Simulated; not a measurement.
# Si2Mg4, a composed functional: a self-consistent calculation at fixed positions

Program: an electronic-structure code (development build), plane waves with its own PAW datasets. The cell is strained, with displaced atoms. It was generated, and needn't be a real material.

## Input

Lengths are in Å, energies in eV and positions fractional. Keys for the starting density, mixing and convergence are left out.

```yaml
crystal:
  lattice:
    - [-3.151042, 6.286689, 3.252367]
    - [3.209209, 0.013281, 3.283972]
    - [3.15955, 3.116129, 0.062941]
  atoms:
    - { symbol: Si, position: [0.004165, 0.956948, 0.052977] }
    - { symbol: Si, position: [0.498752, 0.558014, 0.980273] }
    - { symbol: Mg, position: [0.137167, 0.355045, 0.303488] }
    - { symbol: Mg, position: [0.609458, 0.817119, 0.292378] }
    - { symbol: Mg, position: [0.395913, 0.179868, 0.688403] }
    - { symbol: Mg, position: [0.877841, 0.649839, 0.719546] }
kpoints:
  mp_grid: { grid: [3, 5, 5], shift: [0.0, 0.0, 0.5] }
magnetization:
  spin_polarized: false
scf:
  occupations: { method: fermi_dirac }
  lower_state_search: "off"
hamiltonian:
  pseudopotentials: { kind: paw }
  xc: { exchange: slater, correlation: lda }
basis:
  ecutwfc: 420
```

## Result

- Free energy: -8823.8830 eV per cell, -1470.6472 eV per atom (its zero depends on the PAW datasets)
- Energy extrapolated to zero smearing: -8823.8740 eV per cell
- Valence electrons: 48
- k-points at the start of the run: 38
- Spin: not polarised

Electrons near each atom are the smooth valence density's integral over a sphere (radii in Å: Si 1.40, Mg 1.40). The spheres may overlap, only waves up to 11 Å⁻¹ are summed, and the values aren't ionic charges.

| Atom | Electrons |
|---|---|
| Si 1 | 3.30 |
| Si 2 | 3.43 |
| Mg 3 | 8.98 |
| Mg 4 | 9.05 |
| Mg 5 | 9.03 |
| Mg 6 | 9.00 |

Long-wave Fourier components of the smooth valence density, as its integral over the cell times exp(-iG·r), in electrons:

| h k l | d, Å | Re | Im |
|---|---|---|---|
| 1 0 0 | 7.335 | -1.76 | -0.47 |
| 0 1 0 | 3.903 | -2.83 | 1.52 |
| 0 1 1 | 3.848 | 1.79 | 2.03 |
| 1 0 1 | 3.757 | -0.68 | 1.26 |
| 1 1 1 | 3.710 | 3.82 | -1.06 |
| 1 -1 0 | 3.690 | 9.75 | -0.04 |
| 2 0 0 | 3.667 | 6.23 | -0.09 |
| 0 0 1 | 3.615 | -5.52 | -0.39 |
| 1 1 0 | 3.244 | -24.9 | 0.86 |
| 1 -1 -1 | 3.169 | -26.2 | 1.08 |
| 2 0 1 | 3.126 | -25.4 | 1.57 |
| 2 1 1 | 2.950 | 4.31 | -2.21 |
| 2 -1 0 | 2.906 | 0.53 | -1.16 |
| 1 0 -1 | 2.894 | 2.51 | 0.99 |

This state isn't known to be the ground state.
